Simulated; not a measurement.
# SiCCl5, RPBE: a self-consistent calculation at fixed positions

Program: an electronic-structure code (development build), plane waves with its own PAW datasets. The system is an isolated atom, molecule or cluster in a periodic box.

## Input

Lengths are in Å, energies in eV and positions fractional. Keys for the starting density, mixing and convergence are left out.

```yaml
crystal:
  lattice:
    - [13.276709, 0.0, 0.0]
    - [0.0, 11.523512, 0.0]
    - [0.0, 0.0, 13.207806]
  atoms:
    - { symbol: Si, position: [0.465154084, 0.46158614, 0.522062465], spin: 0.0 }
    - { symbol: C, position: [0.564411979, 0.373956727, 0.449293971], spin: 1.0 }
    - { symbol: Cl, position: [0.317517653, 0.393953027, 0.48656613], spin: 0.0 }
    - { symbol: Cl, position: [0.490759468, 0.451522235, 0.677168882], spin: 0.0 }
    - { symbol: Cl, position: [0.475722253, 0.640198706, 0.472029754], spin: 0.0 }
    - { symbol: Cl, position: [0.682482347, 0.446601214, 0.461746095], spin: 0.0 }
    - { symbol: Cl, position: [0.531916745, 0.359801294, 0.322831118], spin: 0.0 }
kpoints:
  mp_grid: { grid: [1, 1, 1], shift: [0.0, 0.0, 0.0] }
magnetization:
  spin_polarized: true
scf:
  occupations: { method: gaussian, width: 0.0162 }
hamiltonian:
  pseudopotentials: { kind: paw }
  xc: rpbe
basis:
  ecutwfc: 420
```

## Result

- Free energy: -6311.2156 eV per cell, -901.6022 eV per atom (its zero depends on the PAW datasets)
- Energy extrapolated to zero smearing: -6311.2156 eV per cell
- Valence electrons: 43
- k-points at the start of the run: 1
- Spin: collinear
- Total spin moment of the cell: about 1.0 μB

Electrons near each atom are the smooth valence density's integral over a sphere (radii in Å: Si 1.40, C 1.06, Cl 1.28). The spheres may overlap, only waves up to 11 Å⁻¹ are summed, and the values aren't ionic charges. The spin moments are the program's own, from other spheres that don't overlap.

| Atom | Electrons | Spin moment, μB |
|---|---|---|
| Si 1 | 3.91 | 0.02 |
| C 2 | 3.92 | 0.36 |
| Cl 3 | 6.21 | 0.00 |
| Cl 4 | 6.25 | 0.00 |
| Cl 5 | 6.21 | 0.02 |
| Cl 6 | 6.30 | 0.06 |
| Cl 7 | 6.35 | 0.06 |

Long-wave Fourier components of the smooth valence density, as its integral over the cell times exp(-iG·r), in electrons:

| h k l | d, Å | Re | Im |
|---|---|---|---|
| 1 0 0 | 13.277 | -32.7 | 0.60 |
| 0 0 1 | 13.208 | -33.2 | -4.03 |
| 0 1 0 | 11.524 | -32.5 | -11.8 |
| 1 0 1 | 9.364 | 26.6 | 2.57 |
| 1 0 -1 | 9.364 | 21.1 | -2.36 |
| 1 1 0 | 8.703 | 25.1 | 6.47 |
| 1 -1 0 | 8.703 | 23.5 | -8.55 |
| 0 1 1 | 8.683 | 21.7 | 8.55 |
| 0 1 -1 | 8.683 | 28.5 | 6.33 |
| 1 1 1 | 7.267 | -17.3 | -4.39 |
| 1 1 -1 | 7.267 | -18.2 | -1.45 |
| 1 -1 1 | 7.267 | -22.2 | 5.81 |
| 1 -1 -1 | 7.267 | -12.5 | 2.49 |
| 2 0 0 | 6.638 | 14.3 | -1.10 |

This state isn't known to be the ground state.
